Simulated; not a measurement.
# Mn2As2Hg, r2SCAN: a self-consistent calculation at fixed positions

Program: an electronic-structure code (development build), plane waves with its own PAW datasets. The cell is a known structure type with other elements put in, then strained and with its atoms displaced. It was generated, and needn't be a real material.

## Input

Lengths are in Å, energies in eV and positions fractional. Keys for the starting density, mixing and convergence are left out.

```yaml
crystal:
  lattice:
    - [4.255959, -0.027459, -0.000751]
    - [-2.151759, 3.903842, -0.087037]
    - [-0.001204, -0.16183, 7.122673]
  atoms:
    - { symbol: Mn, position: [0.326028, 0.634517, 0.357701], spin: 4.5 }
    - { symbol: Mn, position: [0.656013, 0.306562, 0.6354], spin: -4.5 }
    - { symbol: As, position: [0.34469, 0.689613, 0.76789], spin: 0.0 }
    - { symbol: As, position: [0.642731, 0.309574, 0.236266], spin: 0.0 }
    - { symbol: Hg, position: [0.996779, 0.984224, 0.992102], spin: 0.0 }
kpoints:
  mp_grid: { grid: [5, 5, 3], shift: [0.5, 0.0, 0.5] }
magnetization:
  spin_polarized: true
scf:
  occupations: { method: fermi_dirac, width: 0.0174 }
hamiltonian:
  pseudopotentials: { kind: paw }
  xc: r2scan
basis:
  ecutwfc: 500
```

## Result

- Free energy: -31365.0755 eV per cell, -6273.0151 eV per atom (its zero depends on the PAW datasets)
- Energy extrapolated to zero smearing: -31365.0750 eV per cell
- Valence electrons: 80
- k-points at the start of the run: 38
- Spin: collinear
- Total spin moment of the cell: about -0.1 μB

Electrons near each atom are the smooth valence density's integral over a sphere (radii in Å: Mn 1.40, As 1.40, Hg 1.40). The spheres may overlap, only waves up to 11 Å⁻¹ are summed, and the values aren't ionic charges. The spin moments are the program's own, from other spheres that don't overlap.

| Atom | Electrons | Spin moment, μB |
|---|---|---|
| Mn 1 | 13.85 | 4.23 |
| Mn 2 | 13.83 | -4.30 |
| As 3 | 14.06 | 0.02 |
| As 4 | 14.06 | -0.03 |
| Hg 5 | 18.45 | -0.01 |

Long-wave Fourier components of the smooth valence density, as its integral over the cell times exp(-iG·r), in electrons:

| h k l | d, Å | Re | Im |
|---|---|---|---|
| 0 0 1 | 7.117 | 3.18 | 0.48 |
| 0 1 0 | 3.887 | -5.62 | -0.76 |
| 1 -1 0 | 3.753 | -8.51 | -0.20 |
| 1 0 0 | 3.713 | -10.7 | -0.90 |
| 0 0 2 | 3.559 | -11.7 | 1.82 |
| 0 1 -1 | 3.478 | 26.4 | -0.21 |
| 1 -1 1 | 3.349 | 15.5 | -3.16 |
| 0 1 1 | 3.348 | 13.8 | 6.69 |
| 1 0 -1 | 3.323 | 16.5 | -0.62 |
| 1 -1 -1 | 3.291 | 22.4 | 0.34 |
| 1 0 1 | 3.263 | 22.0 | 0.79 |
| 0 1 -2 | 2.686 | 39.1 | 2.85 |
| 1 -1 2 | 2.610 | 2.72 | 1.57 |
| 1 0 -2 | 2.598 | 4.28 | -0.54 |

This state isn't known to be the ground state.
